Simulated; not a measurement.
# Mn6Zr2, LDA +U with spin-orbit coupling: a self-consistent calculation at fixed positions

Program: an electronic-structure code (development build), plane waves with its own PAW datasets. The cell is a known structure type with other elements put in, at an estimated volume. It was generated, and needn't be a real material.

## Input

Lengths are in Å, energies in eV and positions fractional. Keys for the starting density, mixing and convergence are left out.

```yaml
crystal:
  lattice:
    - [4.744279, 0.0, 0.0]
    - [0.0, 4.744279, 0.0]
    - [0.0, 0.0, 4.744279]
  atoms:
    - { symbol: Mn, position: [0.25, 0.0, 0.5], spin: 4.5, spin_axis: [-0.61637, -0.4483, 0.64739] }
    - { symbol: Mn, position: [0.5, 0.75, 0.0], spin: 4.5, spin_axis: [-0.61637, -0.4483, 0.64739] }
    - { symbol: Mn, position: [0.75, 0.0, 0.5], spin: 4.5, spin_axis: [-0.61637, -0.4483, 0.64739] }
    - { symbol: Mn, position: [0.5, 0.25, 0.0], spin: 4.5, spin_axis: [-0.61637, -0.4483, 0.64739] }
    - { symbol: Mn, position: [0.0, 0.5, 0.75], spin: 4.5, spin_axis: [-0.61637, -0.4483, 0.64739] }
    - { symbol: Mn, position: [0.0, 0.5, 0.25], spin: 4.5, spin_axis: [-0.61637, -0.4483, 0.64739] }
    - { symbol: Zr, position: [0.0, 0.0, 0.0] }
    - { symbol: Zr, position: [0.5, 0.5, 0.5] }
kpoints:
  mp_grid: { grid: [4, 4, 4], shift: [0.5, 0.5, 0.5] }
magnetization:
  noncollinear: true
  spin_orbit: true
scf:
  occupations: { method: fermi_dirac }
hamiltonian:
  pseudopotentials: { kind: paw_fr }
  xc: lda
  hubbard:
    projectors: all-electron-ortho-atomic
    sites: [{ species: Mn, l: d, u_eff: 4.11 }]
basis:
  ecutwfc: 420
```

## Result

- Free energy: -31184.6184 eV per cell, -3898.0773 eV per atom (its zero depends on the PAW datasets)
- Energy extrapolated to zero smearing: -31184.5088 eV per cell
- Valence electrons: 114
- k-points at the start of the run: 32
- Spin: spinor wavefunctions
- Total spin moment of the cell: about (-13.1, -9.5, 13.7) μB

Electrons near each atom are the smooth valence density's integral over a sphere (radii in Å: Mn 1.40, Zr 1.40). The spheres may overlap, only waves up to 11 Å⁻¹ are summed, and the values aren't ionic charges. The spin moments are the program's own, under a smooth weight round each atom that overlaps its neighbours', so an atom can show some of a neighbour's spin and they needn't add up to the total.

| Atom | Electrons | Spin moment (x, y, z), μB |
|---|---|---|
| Mn 1 | 14.84 | -2.12, -1.54, 2.23 |
| Mn 2 | 14.84 | -2.12, -1.54, 2.23 |
| Mn 3 | 14.84 | -2.12, -1.54, 2.23 |
| Mn 4 | 14.84 | -2.12, -1.54, 2.23 |
| Mn 5 | 14.84 | -2.12, -1.54, 2.22 |
| Mn 6 | 14.84 | -2.12, -1.54, 2.22 |
| Zr 7 | 10.74 | 0.18, 0.13, -0.19 |
| Zr 8 | 10.74 | 0.18, 0.13, -0.19 |

Eigenvalues of the Hubbard occupation matrices (spin and orbital together):

- Mn 1 3d: 0.12 0.16 0.19 0.19 0.28 0.94 0.95 0.95 0.96 0.96
- Mn 2 3d: 0.12 0.16 0.19 0.19 0.28 0.94 0.95 0.95 0.96 0.96
- Mn 3 3d: 0.12 0.16 0.19 0.19 0.28 0.94 0.95 0.95 0.96 0.96
- Mn 4 3d: 0.12 0.16 0.19 0.19 0.28 0.94 0.95 0.95 0.96 0.96
- Mn 5 3d: 0.12 0.16 0.19 0.19 0.28 0.94 0.95 0.95 0.96 0.96
- Mn 6 3d: 0.12 0.16 0.19 0.19 0.28 0.94 0.95 0.95 0.96 0.96

Long-wave Fourier components of the smooth valence density, as its integral over the cell times exp(-iG·r), in electrons:

| h k l | d, Å | Re | Im |
|---|---|---|---|
| 0 1 1 | 3.355 | -8.63 | 0.00 |
| 0 1 -1 | 3.355 | -8.63 | 0.00 |
| 1 0 1 | 3.355 | -8.63 | 0.00 |
| 1 0 -1 | 3.355 | -8.63 | 0.00 |
| 1 1 0 | 3.355 | -8.63 | 0.00 |
| 1 -1 0 | 3.355 | -8.63 | 0.00 |
| 0 0 2 | 2.372 | 26.3 | 0.00 |
| 0 2 0 | 2.372 | 26.3 | 0.00 |
| 2 0 0 | 2.372 | 26.3 | 0.00 |
| 0 1 2 | 2.122 | 31.8 | 0.00 |
| 0 1 -2 | 2.122 | 31.8 | 0.00 |
| 0 2 1 | 2.122 | -31.8 | 0.00 |
| 0 2 -1 | 2.122 | -31.8 | 0.00 |
| 1 0 2 | 2.122 | -31.8 | 0.00 |

This state isn't known to be the ground state.
